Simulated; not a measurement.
# CdK4Ag2, r2SCAN: a self-consistent calculation at fixed positions

Program: an electronic-structure code (development build), plane waves with its own PAW datasets. The cell is a known structure type with other elements put in, then strained and with its atoms displaced. It was generated, and needn't be a real material.

## Input

Lengths are in Å, energies in eV and positions fractional. Keys for the starting density, mixing and convergence are left out.

```yaml
crystal:
  lattice:
    - [3.30527, 5.609198, -0.025981]
    - [-3.286163, 5.598166, 0.044603]
    - [-3.404286, 1.879397, 10.787315]
  atoms:
    - { symbol: Cd, position: [0.989926, 0.001338, 0.998837] }
    - { symbol: K, position: [0.394971, 0.228416, 0.166548] }
    - { symbol: K, position: [0.626091, 0.772172, 0.825454] }
    - { symbol: Ag, position: [0.098334, 0.808094, 0.267956] }
    - { symbol: Ag, position: [0.917743, 0.181146, 0.734453] }
    - { symbol: K, position: [0.213455, 0.594613, 0.618526] }
    - { symbol: K, position: [0.793023, 0.43013, 0.375354] }
kpoints:
  mp_grid: { grid: [3, 4, 2], shift: [0.5, 0.0, 0.0] }
magnetization:
  spin_polarized: false
scf:
  occupations: { method: gaussian, width: 0.0981 }
  lower_state_search: "off"
hamiltonian:
  pseudopotentials: { kind: paw }
  xc: r2scan
basis:
  ecutwfc: 500
```

## Result

- Free energy: -29644.8904 eV per cell, -4234.9843 eV per atom (its zero depends on the PAW datasets)
- Energy extrapolated to zero smearing: -29644.8757 eV per cell
- Valence electrons: 94
- k-points at the start of the run: 14
- Spin: not polarised

Electrons near each atom are the smooth valence density's integral over a sphere (radii in Å: Cd 1.40, K 1.40, Ag 1.40). The spheres may overlap, only waves up to 11 Å⁻¹ are summed, and the values aren't ionic charges.

| Atom | Electrons |
|---|---|
| Cd 1 | 18.63 |
| K 2 | 7.79 |
| K 3 | 7.79 |
| Ag 4 | 17.94 |
| Ag 5 | 17.94 |
| K 6 | 7.79 |
| K 7 | 7.79 |

Long-wave Fourier components of the smooth valence density, as its integral over the cell times exp(-iG·r), in electrons:

| h k l | d, Å | Re | Im |
|---|---|---|---|
| 0 0 1 | 10.747 | 11.4 | 0.14 |
| 0 1 1 | 5.606 | 39.7 | 0.25 |
| 1 0 0 | 5.587 | 38.9 | 0.32 |
| 1 1 0 | 5.518 | 38.1 | 0.88 |
| 1 0 -1 | 5.393 | 23.5 | 0.53 |
| 0 0 2 | 5.373 | -22.1 | 0.39 |
| 0 1 0 | 5.318 | 19.9 | 1.24 |
| 1 1 1 | 5.298 | 24.1 | 1.52 |
| 0 1 2 | 4.683 | -7.71 | -1.07 |
| 1 0 1 | 4.612 | -9.21 | 2.85 |
| 1 1 -1 | 4.594 | -10.3 | 1.40 |
| 1 0 -2 | 4.302 | 11.9 | -0.34 |
| 1 1 2 | 4.237 | 12.2 | 1.07 |
| 0 1 -1 | 4.218 | 10.8 | -2.98 |

This state isn't known to be the ground state.
